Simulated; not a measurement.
# H3Se2Ru2La2, PBE: a self-consistent calculation at fixed positions

Program: an electronic-structure code (development build), plane waves with its own PAW datasets. The cell is a known structure type with other elements put in, at an estimated volume. It was generated, and needn't be a real material.

## Input

Lengths are in Å, energies in eV and positions fractional. Keys for the starting density, mixing and convergence are left out.

```yaml
crystal:
  lattice:
    - [0.0, 4.037194, 0.0]
    - [4.037254, 0.0, 0.0]
    - [2.018627, 2.018597, -9.136076]
  atoms:
    - { symbol: H, position: [0.25, 0.75, 0.5] }
    - { symbol: H, position: [0.75, 0.25, 0.5] }
    - { symbol: H, position: [0.5, 0.5, 0.0] }
    - { symbol: Se, position: [0.09533, 0.09533, 0.80934] }
    - { symbol: Se, position: [0.90467, 0.90467, 0.19066] }
    - { symbol: Ru, position: [0.0, 0.5, 0.0] }
    - { symbol: Ru, position: [0.5, 0.0, 0.0] }
    - { symbol: La, position: [0.6837, 0.6837, 0.6326] }
    - { symbol: La, position: [0.3163, 0.3163, 0.3674] }
kpoints:
  mp_grid: { grid: [5, 5, 2], shift: [0.0, 0.0, 0.0] }
magnetization:
  spin_polarized: false
scf:
  occupations: { method: fermi_dirac }
  lower_state_search: "off"
hamiltonian:
  pseudopotentials: { kind: paw }
  xc: pbe
basis:
  ecutwfc: 420
```

## Result

- Free energy: -35247.5116 eV per cell, -3916.3902 eV per atom (its zero depends on the PAW datasets)
- Energy extrapolated to zero smearing: -35247.3972 eV per cell
- Valence electrons: 89
- k-points at the start of the run: 26
- Spin: not polarised

Electrons near each atom are the smooth valence density's integral over a sphere (radii in Å: H 0.66, Se 1.40, Ru 1.40, La 1.40). The spheres may overlap, only waves up to 11 Å⁻¹ are summed, and the values aren't ionic charges.

| Atom | Electrons |
|---|---|
| H 1 | 0.70 |
| H 2 | 0.70 |
| H 3 | 0.63 |
| Se 4 | 15.08 |
| Se 5 | 15.08 |
| Ru 6 | 15.09 |
| Ru 7 | 15.09 |
| La 8 | 8.24 |
| La 9 | 8.24 |

Long-wave Fourier components of the smooth valence density, as its integral over the cell times exp(-iG·r), in electrons:

| h k l | d, Å | Re | Im |
|---|---|---|---|
| 0 0 1 | 9.136 | 27.3 | 0.00 |
| 0 0 2 | 4.568 | 7.21 | 0.00 |
| 0 1 0 | 3.942 | 15.2 | 0.00 |
| 0 1 1 | 3.942 | 15.2 | 0.00 |
| 1 0 0 | 3.942 | 15.2 | 0.00 |
| 1 0 1 | 3.942 | 15.2 | 0.00 |
| 0 1 2 | 3.365 | 3.02 | 0.00 |
| 0 1 -1 | 3.365 | 3.02 | 0.00 |
| 1 0 2 | 3.365 | 3.02 | 0.00 |
| 1 0 -1 | 3.365 | 3.02 | 0.00 |
| 0 0 3 | 3.045 | 5.64 | 0.00 |
| 1 1 1 | 2.855 | 8.99 | 0.00 |
| 1 -1 0 | 2.855 | 9.00 | 0.00 |
| 1 1 0 | 2.725 | -12.7 | 0.00 |

This state isn't known to be the ground state.
